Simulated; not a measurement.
# Ti2N2Cd2, PBE: a self-consistent calculation at fixed positions

Program: an electronic-structure code (development build), plane waves with its own PAW datasets. The cell is a known structure type with other elements put in, then strained and with its atoms displaced. It was generated, and needn't be a real material.

## Input

Lengths are in Å, energies in eV and positions fractional. Keys for the starting density, mixing and convergence are left out.

```yaml
crystal:
  lattice:
    - [3.68995, -0.040812, -0.01848]
    - [-0.034805, 3.207505, 0.017829]
    - [-0.039209, 0.044358, 7.84944]
  atoms:
    - { symbol: Ti, position: [0.007158, 0.502522, 0.078271] }
    - { symbol: Ti, position: [0.495326, 0.991154, 0.91617] }
    - { symbol: "N", position: [0.99263, 0.00519, 0.949604] }
    - { symbol: "N", position: [0.490516, 0.498965, 0.0492] }
    - { symbol: Cd, position: [0.00756, 0.991324, 0.329521] }
    - { symbol: Cd, position: [0.501431, 0.496169, 0.670355] }
kpoints:
  mp_grid: { grid: [5, 6, 3], shift: [0.5, 0.5, 0.5] }
magnetization:
  spin_polarized: false
scf:
  occupations: { method: fermi_dirac }
  lower_state_search: "off"
hamiltonian:
  pseudopotentials: { kind: paw }
  xc: pbe
basis:
  ecutwfc: 420
```

## Result

- Free energy: -22277.3340 eV per cell, -3712.8890 eV per atom (its zero depends on the PAW datasets)
- Energy extrapolated to zero smearing: -22277.2796 eV per cell
- Valence electrons: 74
- k-points at the start of the run: 45
- Spin: not polarised

Electrons near each atom are the smooth valence density's integral over a sphere (radii in Å: Ti 1.40, N 1.02, Cd 1.40). The spheres may overlap, only waves up to 11 Å⁻¹ are summed, and the values aren't ionic charges.

| Atom | Electrons |
|---|---|
| Ti 1 | 12.66 |
| Ti 2 | 12.59 |
| N 3 | 5.27 |
| N 4 | 5.26 |
| Cd 5 | 18.83 |
| Cd 6 | 18.86 |

Long-wave Fourier components of the smooth valence density, as its integral over the cell times exp(-iG·r), in electrons:

| h k l | d, Å | Re | Im |
|---|---|---|---|
| 0 0 1 | 7.849 | 10.3 | 0.36 |
| 0 0 2 | 3.924 | -1.23 | 0.35 |
| 1 0 0 | 3.689 | -0.02 | -1.27 |
| 1 0 -1 | 3.351 | 1.03 | 30.4 |
| 1 0 1 | 3.326 | -0.74 | -30.9 |
| 0 1 0 | 3.207 | -0.03 | 0.83 |
| 0 1 1 | 2.980 | 0.67 | -14.0 |
| 0 1 -1 | 2.957 | -0.93 | 14.2 |
| 1 0 -2 | 2.701 | 0.06 | -13.3 |
| 1 0 2 | 2.675 | 0.67 | 13.1 |
| 0 0 3 | 2.616 | 28.6 | 0.10 |
| 0 1 2 | 2.497 | -1.35 | 33.4 |
| 0 1 -2 | 2.470 | 0.52 | -33.1 |
| 1 -1 0 | 2.447 | 16.3 | -0.81 |

This state isn't known to be the ground state.
